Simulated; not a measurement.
# CsTeAg5Se2, a composed functional: a self-consistent calculation at fixed positions

Program: an electronic-structure code (development build), plane waves with its own PAW datasets. The cell is a known structure type with other elements put in, then strained and with its atoms displaced. It was generated, and needn't be a real material.

## Input

Lengths are in Å, energies in eV and positions fractional. Keys for the starting density, mixing and convergence are left out.

```yaml
crystal:
  lattice:
    - [4.299071, 0.007525, -0.003919]
    - [0.007525, 4.290156, 0.045304]
    - [-0.010215, 0.118074, 11.359122]
  atoms:
    - { symbol: Cs, position: [0.499281, 0.493162, 0.503052] }
    - { symbol: Te, position: [0.496043, 0.507819, 0.004875] }
    - { symbol: Ag, position: [0.995695, 0.002002, 0.994808] }
    - { symbol: Ag, position: [0.008158, 0.522298, 0.194531] }
    - { symbol: Ag, position: [0.513615, 0.999335, 0.193724] }
    - { symbol: Ag, position: [0.997726, 0.499824, 0.80206] }
    - { symbol: Ag, position: [0.50096, 0.988531, 0.804157] }
    - { symbol: Se, position: [0.002614, 0.007618, 0.317158] }
    - { symbol: Se, position: [0.999183, 0.001554, 0.678139] }
kpoints:
  mp_grid: { grid: [4, 4, 2], shift: [0.0, 0.5, 0.0] }
magnetization:
  spin_polarized: false
scf:
  occupations: { method: fermi_dirac }
  lower_state_search: "off"
hamiltonian:
  pseudopotentials: { kind: paw }
  xc:
    exchange: { pbe: { weight: 1.0, kappa: 1.183, mu: 0.2216 } }
    correlation: { pbe: { weight: 1.0, beta: 0.0475 } }
basis:
  ecutwfc: 420
```

## Result

- Free energy: -61675.4728 eV per cell, -6852.8303 eV per atom (its zero depends on the PAW datasets)
- Energy extrapolated to zero smearing: -61675.4613 eV per cell
- Valence electrons: 152
- k-points at the start of the run: 16
- Spin: not polarised

Electrons near each atom are the smooth valence density's integral over a sphere (radii in Å: Cs 1.40, Te 1.40, Ag 1.40, Se 1.40). The spheres may overlap, only waves up to 11 Å⁻¹ are summed, and the values aren't ionic charges.

| Atom | Electrons |
|---|---|
| Cs 1 | 6.73 |
| Te 2 | 14.11 |
| Ag 3 | 17.99 |
| Ag 4 | 18.13 |
| Ag 5 | 18.13 |
| Ag 6 | 18.11 |
| Ag 7 | 18.10 |
| Se 8 | 15.18 |
| Se 9 | 15.17 |

Long-wave Fourier components of the smooth valence density, as its integral over the cell times exp(-iG·r), in electrons:

| h k l | d, Å | Re | Im |
|---|---|---|---|
| 0 0 1 | 11.357 | 37.0 | 0.30 |
| 0 0 2 | 5.679 | -33.6 | -1.41 |
| 1 0 0 | 4.299 | 24.5 | 0.79 |
| 0 1 0 | 4.289 | 24.6 | 2.73 |
| 0 1 1 | 4.041 | -1.85 | 2.38 |
| 1 0 -1 | 4.023 | -2.95 | -0.12 |
| 1 0 1 | 4.018 | -3.11 | 1.07 |
| 0 1 -1 | 3.985 | -3.08 | 1.59 |
| 0 0 3 | 3.786 | -4.41 | 0.43 |
| 0 1 2 | 3.458 | -14.4 | -0.36 |
| 1 0 -2 | 3.431 | -16.2 | -1.42 |
| 1 0 2 | 3.425 | -15.6 | 0.65 |
| 0 1 -2 | 3.389 | -16.2 | -2.93 |
| 1 1 0 | 3.042 | -3.44 | 1.78 |

This state isn't known to be the ground state.
